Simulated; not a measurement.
# RbHgN3O6Al, r2SCAN: a self-consistent calculation at fixed positions

Program: an electronic-structure code (development build), plane waves with its own PAW datasets. The cell is a crystal's, with a point defect. It was generated, and needn't be a real material.

## Input

Lengths are in Å, energies in eV and positions fractional. Keys for the starting density, mixing and convergence are left out.

```yaml
crystal:
  lattice:
    - [5.841266, -0.01818, 0.027989]
    - [-0.01818, 5.789056, 0.096144]
    - [0.027989, 0.096144, 5.588803]
  atoms:
    - { symbol: Rb, position: [0.002613, 0.99592, 0.999037] }
    - { symbol: Hg, position: [0.497367, 0.501376, 0.502025] }
    - { symbol: "N", position: [0.999622, 0.483916, 0.498508] }
    - { symbol: "N", position: [0.502567, 0.994592, 0.507705] }
    - { symbol: "N", position: [0.487573, 0.495869, 0.990258] }
    - { symbol: O, position: [0.001002, 0.247866, 0.502478] }
    - { symbol: O, position: [0.998166, 0.766935, 0.48975] }
    - { symbol: O, position: [0.506381, 0.996105, 0.230861] }
    - { symbol: O, position: [0.501151, 0.000601, 0.748445] }
    - { symbol: O, position: [0.235571, 0.496115, 0.000758] }
    - { symbol: O, position: [0.760326, 0.515722, 0.998512] }
    - { symbol: Al, position: [0.811807, 0.480818, 0.27229] }
kpoints:
  mp_grid: { grid: [3, 3, 3], shift: [0.0, 0.0, 0.5] }
magnetization:
  spin_polarized: false
scf:
  occupations: { method: cold, width: 0.019 }
  lower_state_search: "off"
hamiltonian:
  pseudopotentials: { kind: paw }
  xc: r2scan
total_charge: 2
basis:
  ecutwfc: 500
```

## Result

- Free energy: -22194.4283 eV per cell, -1849.5357 eV per atom (its zero depends on the PAW datasets)
- Energy extrapolated to zero smearing: -22194.4275 eV per cell
- Valence electrons: 81
- k-points at the start of the run: 14
- Spin: not polarised

Electrons near each atom are the smooth valence density's integral over a sphere (radii in Å: Rb 1.40, Hg 1.40, N 1.02, O 0.95, Al 1.40). The spheres may overlap, only waves up to 11 Å⁻¹ are summed, and the values aren't ionic charges.

| Atom | Electrons |
|---|---|
| Rb 1 | 7.41 |
| Hg 2 | 18.51 |
| N 3 | 5.11 |
| N 4 | 4.81 |
| N 5 | 4.57 |
| O 6 | 5.62 |
| O 7 | 5.30 |
| O 8 | 5.28 |
| O 9 | 5.52 |
| O 10 | 5.41 |
| O 11 | 5.69 |
| Al 12 | 4.38 |

Long-wave Fourier components of the smooth valence density, as its integral over the cell times exp(-iG·r), in electrons:

| h k l | d, Å | Re | Im |
|---|---|---|---|
| 1 0 0 | 5.841 | -12.9 | 1.38 |
| 0 1 0 | 5.787 | -15.9 | 0.31 |
| 0 0 1 | 5.586 | -14.1 | -1.19 |
| 1 -1 0 | 4.124 | 7.42 | -0.12 |
| 1 1 0 | 4.098 | 6.11 | -0.95 |
| 0 1 1 | 4.089 | 7.75 | 1.41 |
| 1 0 1 | 4.057 | 8.15 | -1.47 |
| 1 0 -1 | 4.017 | 6.12 | 0.77 |
| 0 1 -1 | 3.953 | 6.63 | -0.28 |
| 1 1 1 | 3.354 | -1.24 | 1.42 |
| 1 -1 -1 | 3.345 | 0.58 | -1.33 |
| 1 -1 1 | 3.291 | -0.64 | -0.20 |
| 1 1 -1 | 3.256 | -0.98 | 0.47 |
| 2 0 0 | 2.921 | 33.2 | 0.22 |

This state isn't known to be the ground state.
